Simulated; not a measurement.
# GdTi2B2, PBE: a self-consistent calculation at fixed positions

Program: an electronic-structure code (development build), plane waves with its own PAW datasets. The cell is a known structure type with other elements put in, at an estimated volume. It was generated, and needn't be a real material.

## Input

Lengths are in Å, energies in eV and positions fractional. Keys for the starting density, mixing and convergence are left out.

```yaml
crystal:
  lattice:
    - [0.0, 3.73306118, 0.0]
    - [3.73306118, 0.0, 0.0]
    - [1.86653059, 1.86653059, -4.89957792]
  atoms:
    - { symbol: Gd, position: [0.0, 0.0, 0.0] }
    - { symbol: Ti, position: [0.75, 0.25, 0.5] }
    - { symbol: Ti, position: [0.25, 0.75, 0.5] }
    - { symbol: B, position: [0.375, 0.375, 0.25] }
    - { symbol: B, position: [0.625, 0.625, 0.75] }
kpoints:
  mp_grid: { grid: [5, 5, 4], shift: [0.0, 0.0, 0.5] }
magnetization:
  spin_polarized: true
scf:
  occupations: { method: fermi_dirac }
hamiltonian:
  pseudopotentials: { kind: paw }
  xc: pbe
basis:
  ecutwfc: 420
```

## Result

- Free energy: -14643.8307 eV per cell, -2928.7661 eV per atom (its zero depends on the PAW datasets)
- Energy extrapolated to zero smearing: -14643.7719 eV per cell
- Valence electrons: 48
- k-points at the start of the run: 30
- Spin: collinear
- Total spin moment of the cell: about 7.1 μB

Electrons near each atom are the smooth valence density's integral over a sphere (radii in Å: Gd 1.40, Ti 1.40, B 1.15). The spheres may overlap, only waves up to 11 Å⁻¹ are summed, and the values aren't ionic charges. The spin moments are the program's own, from other spheres that don't overlap.

| Atom | Electrons | Spin moment, μB |
|---|---|---|
| Gd 1 | 15.85 | 6.96 |
| Ti 2 | 11.50 | 0.01 |
| Ti 3 | 11.50 | 0.01 |
| B 4 | 2.89 | -0.03 |
| B 5 | 2.89 | -0.03 |

Long-wave Fourier components of the smooth valence density, as its integral over the cell times exp(-iG·r), in electrons:

| h k l | d, Å | Re | Im |
|---|---|---|---|
| 0 0 1 | 4.900 | -5.32 | 0.00 |
| 0 1 0 | 3.489 | 9.26 | 0.00 |
| 0 1 1 | 3.489 | 9.26 | 0.00 |
| 1 0 0 | 3.489 | 9.26 | 0.00 |
| 1 0 1 | 3.489 | 9.26 | 0.00 |
| 1 1 1 | 2.640 | -1.59 | 0.00 |
| 1 -1 0 | 2.640 | -1.59 | 0.00 |
| 0 1 2 | 2.458 | 10.0 | 0.00 |
| 0 1 -1 | 2.458 | 10.0 | 0.00 |
| 1 0 2 | 2.458 | 10.0 | 0.00 |
| 1 0 -1 | 2.458 | 10.0 | 0.00 |
| 0 0 2 | 2.450 | 18.6 | 0.00 |
| 1 1 0 | 2.324 | 19.4 | 0.00 |
| 1 1 2 | 2.324 | 19.4 | 0.00 |

This state isn't known to be the ground state.
